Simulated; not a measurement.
# YZr, a composed functional: a self-consistent calculation at fixed positions

Program: an electronic-structure code (development build), plane waves with its own PAW datasets. The cell is a known structure type with other elements put in, then strained and with its atoms displaced. It was generated, and needn't be a real material.

## Input

Lengths are in Å, energies in eV and positions fractional. Keys for the starting density, mixing and convergence are left out.

```yaml
crystal:
  lattice:
    - [3.513788, 0.039826, 0.005044]
    - [0.039826, 3.504916, 0.002017]
    - [0.005044, 0.002017, 3.486974]
  atoms:
    - { symbol: "Y", position: [0.455008, 0.539225, 0.494547] }
    - { symbol: Zr, position: [0.967422, 0.959321, 0.99877] }
kpoints:
  mp_grid: { grid: [5, 5, 5], shift: [0.5, 0.5, 0.0] }
magnetization:
  spin_polarized: false
scf:
  occupations: { method: fermi_dirac, width: 0.0127 }
  lower_state_search: "off"
hamiltonian:
  pseudopotentials: { kind: paw }
  xc: { exchange: rpw86, correlation: none }
basis:
  ecutwfc: 420
```

## Result

- Free energy: -7998.5750 eV per cell, -3999.2875 eV per atom (its zero depends on the PAW datasets)
- Energy extrapolated to zero smearing: -7998.5735 eV per cell
- Valence electrons: 23
- k-points at the start of the run: 63
- Spin: not polarised

Electrons near each atom are the smooth valence density's integral over a sphere (radii in Å: Y 1.40, Zr 1.40). The spheres may overlap, only waves up to 11 Å⁻¹ are summed, and the values aren't ionic charges.

| Atom | Electrons |
|---|---|
| Y 1 | 9.35 |
| Zr 2 | 10.32 |

Long-wave Fourier components of the smooth valence density, as its integral over the cell times exp(-iG·r), in electrons:

| h k l | d, Å | Re | Im |
|---|---|---|---|
| 1 0 0 | 3.513 | 0.85 | -0.30 |
| 0 1 0 | 3.504 | 0.72 | 3.27 |
| 0 0 1 | 3.487 | 0.77 | -0.16 |
| 1 1 0 | 2.510 | 8.37 | 2.23 |
| 1 0 1 | 2.478 | 8.39 | 2.24 |
| 0 1 1 | 2.473 | 8.42 | 0.34 |
| 1 0 -1 | 2.471 | 8.44 | 1.90 |
| 0 1 -1 | 2.470 | 8.36 | 0.00 |
| 1 -1 0 | 2.453 | 7.99 | 1.81 |
| 1 1 1 | 2.040 | -0.02 | 1.26 |
| 1 1 -1 | 2.034 | -0.01 | 1.41 |
| 1 -1 1 | 2.008 | 0.74 | -1.68 |
| 1 -1 -1 | 2.005 | 0.64 | -1.55 |
| 2 0 0 | 1.756 | 3.99 | 2.09 |

This state isn't known to be the ground state.
